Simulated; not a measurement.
# Cs2YBr6Na, PBEsol: a self-consistent calculation at fixed positions

Program: an electronic-structure code (development build), plane waves with its own PAW datasets. The cell is a known structure type with other elements put in, at an estimated volume. It was generated, and needn't be a real material.

## Input

Lengths are in Å, energies in eV and positions fractional. Keys for the starting density, mixing and convergence are left out.

```yaml
crystal:
  lattice:
    - [0.0, 5.617851, 5.617851]
    - [5.617851, 0.0, 5.617851]
    - [5.617851, 5.617851, 0.0]
  atoms:
    - { symbol: Cs, position: [0.25, 0.25, 0.25] }
    - { symbol: Cs, position: [0.75, 0.75, 0.75] }
    - { symbol: "Y", position: [0.0, 0.0, 0.0] }
    - { symbol: Br, position: [0.7561, 0.2439, 0.2439] }
    - { symbol: Br, position: [0.2439, 0.7561, 0.2439] }
    - { symbol: Br, position: [0.2439, 0.7561, 0.7561] }
    - { symbol: Br, position: [0.7561, 0.2439, 0.7561] }
    - { symbol: Br, position: [0.2439, 0.2439, 0.7561] }
    - { symbol: Br, position: [0.7561, 0.7561, 0.2439] }
    - { symbol: Na, position: [0.5, 0.5, 0.5] }
kpoints:
  mp_grid: { grid: [3, 3, 3], shift: [0.0, 0.0, 0.0] }
magnetization:
  spin_polarized: false
scf:
  occupations: { method: cold, width: 0.0391 }
  lower_state_search: "off"
hamiltonian:
  pseudopotentials: { kind: paw }
  xc: pbesol
basis:
  ecutwfc: 420
```

## Result

- Free energy: -32879.7841 eV per cell, -3287.9784 eV per atom (its zero depends on the PAW datasets)
- Energy extrapolated to zero smearing: -32879.7841 eV per cell
- Valence electrons: 80
- k-points at the start of the run: 4
- Spin: not polarised

Electrons near each atom are the smooth valence density's integral over a sphere (radii in Å: Cs 1.40, Y 1.40, Br 1.40, Na 1.40). The spheres may overlap, only waves up to 11 Å⁻¹ are summed, and the values aren't ionic charges.

| Atom | Electrons |
|---|---|
| Cs 1 | 6.67 |
| Cs 2 | 6.67 |
| Y 3 | 8.88 |
| Br 4 | 6.11 |
| Br 5 | 6.11 |
| Br 6 | 6.11 |
| Br 7 | 6.11 |
| Br 8 | 6.11 |
| Br 9 | 6.11 |
| Na 10 | 8.28 |

Long-wave Fourier components of the smooth valence density, as its integral over the cell times exp(-iG·r), in electrons:

| h k l | d, Å | Re | Im |
|---|---|---|---|
| 0 0 1 | 6.487 | 2.12 | 0.00 |
| 0 1 0 | 6.487 | 2.12 | 0.00 |
| 1 0 0 | 6.487 | 2.12 | 0.00 |
| 1 1 1 | 6.487 | 2.12 | 0.00 |
| 0 1 1 | 5.618 | 14.8 | 0.00 |
| 1 0 1 | 5.618 | 14.8 | 0.00 |
| 1 1 0 | 5.618 | 14.8 | 0.00 |
| 0 1 -1 | 3.972 | 14.7 | 0.00 |
| 1 0 -1 | 3.972 | 14.7 | 0.00 |
| 1 1 2 | 3.972 | 14.7 | 0.00 |
| 1 -1 0 | 3.972 | 14.7 | 0.00 |
| 1 2 1 | 3.972 | 14.7 | 0.00 |
| 2 1 1 | 3.972 | 14.7 | 0.00 |
| 0 1 2 | 3.388 | -1.32 | 0.00 |

This state isn't known to be the ground state.
